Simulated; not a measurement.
# YPd2Si2, r2SCAN: a self-consistent calculation at fixed positions

Program: an electronic-structure code (development build), plane waves with its own PAW datasets. The cell matches entry 1539347 of the Crystallography Open Database, at 1.003 times its volume per atom.

## Input

Lengths are in Å, energies in eV and positions fractional. Keys for the starting density, mixing and convergence are left out.

```yaml
crystal:
  lattice:
    - [0.0, 4.128527, 0.0]
    - [4.128527, 0.0, 0.0]
    - [2.064263, 2.064263, -4.925207]
  atoms:
    - { symbol: "Y", position: [0.0, 0.0, 0.0] }
    - { symbol: Pd, position: [0.75, 0.25, 0.5] }
    - { symbol: Pd, position: [0.25, 0.75, 0.5] }
    - { symbol: Si, position: [0.375, 0.375, 0.25] }
    - { symbol: Si, position: [0.625, 0.625, 0.75] }
kpoints:
  mp_grid: { grid: [5, 5, 4], shift: [0.0, 0.0, 0.5] }
magnetization:
  spin_polarized: false
scf:
  occupations: { method: fermi_dirac }
  lower_state_search: "off"
hamiltonian:
  pseudopotentials: { kind: paw }
  xc: r2scan
basis:
  ecutwfc: 500
```

## Result

- Free energy: -19114.1770 eV per cell, -3822.8354 eV per atom (its zero depends on the PAW datasets)
- Energy extrapolated to zero smearing: -19114.1426 eV per cell
- Valence electrons: 55
- k-points at the start of the run: 30
- Spin: not polarised

Electrons near each atom are the smooth valence density's integral over a sphere (radii in Å: Y 1.40, Pd 1.40, Si 1.40). The spheres may overlap, only waves up to 11 Å⁻¹ are summed, and the values aren't ionic charges.

| Atom | Electrons |
|---|---|
| Y 1 | 8.79 |
| Pd 2 | 17.70 |
| Pd 3 | 17.70 |
| Si 4 | 3.78 |
| Si 5 | 3.78 |

Long-wave Fourier components of the smooth valence density, as its integral over the cell times exp(-iG·r), in electrons:

| h k l | d, Å | Re | Im |
|---|---|---|---|
| 0 0 1 | 4.925 | -22.3 | 0.00 |
| 0 1 0 | 3.808 | 4.01 | 0.00 |
| 0 1 1 | 3.808 | 4.01 | 0.00 |
| 1 0 0 | 3.808 | 4.01 | 0.00 |
| 1 0 1 | 3.808 | 4.01 | 0.00 |
| 1 1 1 | 2.919 | -15.9 | 0.00 |
| 1 -1 0 | 2.919 | -15.9 | 0.00 |
| 0 1 2 | 2.570 | 5.10 | 0.00 |
| 0 1 -1 | 2.570 | 5.10 | 0.00 |
| 1 0 2 | 2.570 | 5.10 | 0.00 |
| 1 0 -1 | 2.570 | 5.10 | 0.00 |
| 1 1 0 | 2.511 | 23.9 | 0.00 |
| 1 1 2 | 2.511 | 23.9 | 0.00 |
| 1 -1 1 | 2.511 | 23.9 | 0.00 |

This state isn't known to be the ground state.
